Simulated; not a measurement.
# Ni4Nd2, PBE +U: a self-consistent calculation at fixed positions

Program: an electronic-structure code (development build), plane waves with its own PAW datasets. The cell is a known structure type with other elements put in, then strained and with its atoms displaced. It was generated, and needn't be a real material.

## Input

Lengths are in Å, energies in eV and positions fractional. Keys for the starting density, mixing and convergence are left out.

```yaml
crystal:
  lattice:
    - [0.051184, 3.584089, 3.780568]
    - [3.791809, 0.037331, 3.794421]
    - [3.842846, 3.648979, -0.013706]
  atoms:
    - { symbol: Ni, position: [0.623488, 0.615333, 0.621089], spin: 2.0 }
    - { symbol: Ni, position: [0.112763, 0.637357, 0.627583], spin: 2.0 }
    - { symbol: Ni, position: [0.630377, 0.638888, 0.095534], spin: 2.0 }
    - { symbol: Ni, position: [0.603034, 0.137628, 0.640131], spin: 2.0 }
    - { symbol: Nd, position: [0.981921, 0.015179, 0.015287], spin: 3.0 }
    - { symbol: Nd, position: [0.256039, 0.211518, 0.254252], spin: 3.0 }
kpoints:
  mp_grid: { grid: [4, 4, 4], shift: [0.0, 0.5, 0.5] }
magnetization:
  spin_polarized: true
scf:
  occupations: { method: fermi_dirac }
hamiltonian:
  pseudopotentials: { kind: paw }
  xc: pbe
  hubbard:
    projectors: all-electron-ortho-atomic
    sites:
      - { species: Nd, l: f, u_eff: 3.29 }
      - { species: Ni, l: d, u_eff: 3.96 }
basis:
  ecutwfc: 420
```

## Result

- Free energy: -38013.7700 eV per cell, -6335.6283 eV per atom (its zero depends on the PAW datasets)
- Energy extrapolated to zero smearing: -38013.7046 eV per cell
- Valence electrons: 100
- k-points at the start of the run: 32
- Spin: collinear
- Total spin moment of the cell: about 6.2 μB

Electrons near each atom are the smooth valence density's integral over a sphere (radii in Å: Ni 1.38, Nd 1.40). The spheres may overlap, only waves up to 11 Å⁻¹ are summed, and the values aren't ionic charges. The spin moments are the program's own, from other spheres that don't overlap.

| Atom | Electrons | Spin moment, μB |
|---|---|---|
| Ni 1 | 17.61 | -0.10 |
| Ni 2 | 17.63 | -0.12 |
| Ni 3 | 17.61 | -0.13 |
| Ni 4 | 17.63 | -0.14 |
| Nd 5 | 11.63 | 3.13 |
| Nd 6 | 11.60 | 3.12 |

Long-wave Fourier components of the smooth valence density, as the integral over the cell of the density times exp(-iG·r), in electrons:

| h k l | d, Å | Re | Im |
|---|---|---|---|
| 0 0 1 | 4.352 | -10.3 | 15.1 |
| 1 1 1 | 4.330 | -15.5 | -12.8 |
| 0 1 0 | 4.271 | -10.4 | 12.5 |
| 1 0 0 | 4.249 | -13.6 | 13.5 |
| 1 1 0 | 3.794 | -1.46 | -1.43 |
| 0 1 1 | 3.791 | 1.07 | -3.58 |
| 1 0 1 | 3.597 | -1.98 | 0.48 |
| 1 2 1 | 2.682 | 10.7 | -0.73 |
| 1 0 -1 | 2.681 | 11.0 | 5.48 |
| 1 1 2 | 2.646 | 11.1 | -6.91 |
| 0 1 -1 | 2.620 | 11.0 | 4.31 |
| 2 1 1 | 2.601 | 10.5 | 0.52 |
| 1 -1 0 | 2.574 | 10.5 | -4.99 |
| 0 1 2 | 2.294 | 15.2 | 23.9 |

This state isn't known to be the ground state. An open f shell has many self-consistent states, and a run often ends in a higher one.
